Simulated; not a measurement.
# Pd3Tm, r2SCAN0: a self-consistent calculation at fixed positions

Program: an electronic-structure code (development build), plane waves with its own PAW datasets. The cell matches entry 1523655 of the Crystallography Open Database, at 1.033 times its volume per atom.

## Input

Lengths are in Å, energies in eV and positions fractional. Keys for the starting density, mixing and convergence are left out.

```yaml
crystal:
  lattice:
    - [4.09165834, 0.0, 0.0]
    - [0.0, 4.09165834, 0.0]
    - [0.0, 0.0, 4.09165834]
  atoms:
    - { symbol: Pd, position: [0.0, 0.5, 0.5], spin: 1.0 }
    - { symbol: Pd, position: [0.5, 0.0, 0.5], spin: 1.0 }
    - { symbol: Pd, position: [0.5, 0.5, 0.0], spin: 1.0 }
    - { symbol: Tm, position: [0.0, 0.0, 0.0], spin: 2.0 }
kpoints:
  mp_grid: { grid: [5, 5, 5], shift: [0, 0, 0] }
magnetization:
  spin_polarized: true
scf:
  occupations: { method: cold, width: 0.0245 }
hamiltonian:
  pseudopotentials: { kind: paw }
  xc: r2scan0
basis:
  ecutwfc: 500
```

## Result

- Free energy: -33875.8830 eV per cell, -8468.9708 eV per atom (its zero depends on the PAW datasets)
- Energy extrapolated to zero smearing: -33875.8830 eV per cell
- Valence electrons: 77
- k-points at the start of the run: 10
- Spin: collinear
- Total spin moment of the cell: about 2.1 μB

Electrons near each atom are the smooth valence density's integral over a sphere (radii in Å: Pd 1.40, Tm 1.40). The spheres may overlap, only waves up to 11 Å⁻¹ are summed, and the values aren't ionic charges. The spin moments are the program's own, from other spheres that don't overlap.

| Atom | Electrons | Spin moment, μB |
|---|---|---|
| Pd 1 | 17.41 | 0.01 |
| Pd 2 | 17.41 | 0.00 |
| Pd 3 | 17.42 | 0.00 |
| Tm 4 | 20.76 | 2.02 |

Long-wave Fourier components of the smooth valence density, as its integral over the cell times exp(-iG·r), in electrons:

| h k l | d, Å | Re | Im |
|---|---|---|---|
| 0 0 1 | 4.092 | 3.85 | 0.00 |
| 0 1 0 | 4.092 | 3.85 | 0.00 |
| 1 0 0 | 4.092 | 3.84 | 0.00 |
| 0 1 1 | 2.893 | 3.83 | 0.00 |
| 0 1 -1 | 2.893 | 3.84 | 0.00 |
| 1 0 1 | 2.893 | 3.84 | 0.00 |
| 1 0 -1 | 2.893 | 3.84 | 0.00 |
| 1 1 0 | 2.893 | 3.83 | 0.00 |
| 1 -1 0 | 2.893 | 3.84 | 0.00 |
| 1 1 1 | 2.362 | 41.0 | 0.00 |
| 1 1 -1 | 2.362 | 41.0 | 0.00 |
| 1 -1 1 | 2.362 | 41.0 | 0.00 |
| 1 -1 -1 | 2.362 | 41.0 | 0.00 |
| 0 0 2 | 2.046 | 34.7 | 0.00 |

This state isn't known to be the ground state. A hybrid can settle in a wrong state on a partly filled d or f shell, so these values are doubtful.
